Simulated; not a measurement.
# Mn2Ti2O6, PBE +U: a self-consistent calculation at fixed positions

Program: an electronic-structure code (development build), plane waves with its own PAW datasets. The cell is strained, with displaced atoms. It was generated, and needn't be a real material.

## Input

Lengths are in Å, energies in eV and positions fractional. Keys for the starting density, mixing and convergence are left out.

```yaml
crystal:
  lattice:
    - [2.630817, 4.584985, 0.003514]
    - [-2.640089, 4.590338, 0.012543]
    - [-2.64492, 1.540027, 4.632862]
  atoms:
    - { symbol: Mn, position: [0.262381, 0.449964, 0.813483], spin: 4.5 }
    - { symbol: Mn, position: [0.776497, 0.461024, 0.32036], spin: -4.5 }
    - { symbol: Ti, position: [0.985046, 0.997329, 0.992982], spin: 1.0 }
    - { symbol: Ti, position: [0.510647, 0.995056, 0.518842], spin: -1.0 }
    - { symbol: O, position: [0.121286, 0.168504, 0.186049] }
    - { symbol: O, position: [0.726683, 0.928911, 0.177377] }
    - { symbol: O, position: [0.324793, 0.546222, 0.186481] }
    - { symbol: O, position: [0.211229, 0.144358, 0.698389] }
    - { symbol: O, position: [0.864528, 0.914825, 0.705557] }
    - { symbol: O, position: [0.627946, 0.537792, 0.69789] }
kpoints:
  mp_grid: { grid: [4, 5, 4], shift: [0.5, 0.0, 0.5] }
magnetization:
  spin_polarized: true
scf:
  occupations: { method: fermi_dirac, width: 0.0252 }
hamiltonian:
  pseudopotentials: { kind: paw }
  xc: pbe
  hubbard:
    projectors: all-electron-ortho-atomic
    sites: [{ species: Ti, l: d, u_eff: 4.06 }]
basis:
  ecutwfc: 420
```

## Result

- Free energy: -16202.8631 eV per cell, -1620.2863 eV per atom (its zero depends on the PAW datasets)
- Energy extrapolated to zero smearing: -16202.8631 eV per cell
- Valence electrons: 90
- k-points at the start of the run: 40
- Spin: collinear
- Total spin moment of the cell: about 0.0 μB

Electrons near each atom are the smooth valence density's integral over a sphere (radii in Å: Mn 1.40, Ti 1.40, O 0.95). The spheres may overlap, only waves up to 11 Å⁻¹ are summed, and the values aren't ionic charges. The spin moments are the program's own, from other spheres that don't overlap.

| Atom | Electrons | Spin moment, μB |
|---|---|---|
| Mn 1 | 14.09 | 3.94 |
| Mn 2 | 14.06 | -3.97 |
| Ti 3 | 12.05 | -0.04 |
| Ti 4 | 11.62 | 0.06 |
| O 5 | 5.68 | 0.00 |
| O 6 | 5.77 | 0.00 |
| O 7 | 5.73 | 0.01 |
| O 8 | 5.74 | -0.01 |
| O 9 | 5.77 | 0.00 |
| O 10 | 5.73 | -0.01 |

Long-wave Fourier components of the smooth valence density, as its integral over the cell times exp(-iG·r), in electrons:

| h k l | d, Å | Re | Im |
|---|---|---|---|
| 0 0 1 | 4.626 | 1.25 | 2.28 |
| 1 1 0 | 4.351 | -2.17 | 0.50 |
| 0 1 1 | 4.351 | 1.26 | 1.69 |
| 1 0 0 | 4.336 | 2.86 | 0.75 |
| 1 1 1 | 3.833 | -0.53 | 9.53 |
| 1 0 -1 | 3.817 | -0.12 | -7.96 |
| 0 1 0 | 3.811 | -0.90 | -6.98 |
| 0 1 2 | 2.771 | 26.3 | -13.2 |
| 1 1 -1 | 2.763 | 24.4 | 13.4 |
| 1 0 1 | 2.761 | 25.4 | -11.5 |
| 1 2 1 | 2.648 | 20.7 | 1.79 |
| 2 1 0 | 2.643 | 21.1 | 1.39 |
| 1 -1 -1 | 2.635 | 19.9 | 0.12 |
| 1 1 2 | 2.378 | 1.69 | 2.22 |

This state isn't known to be the ground state.
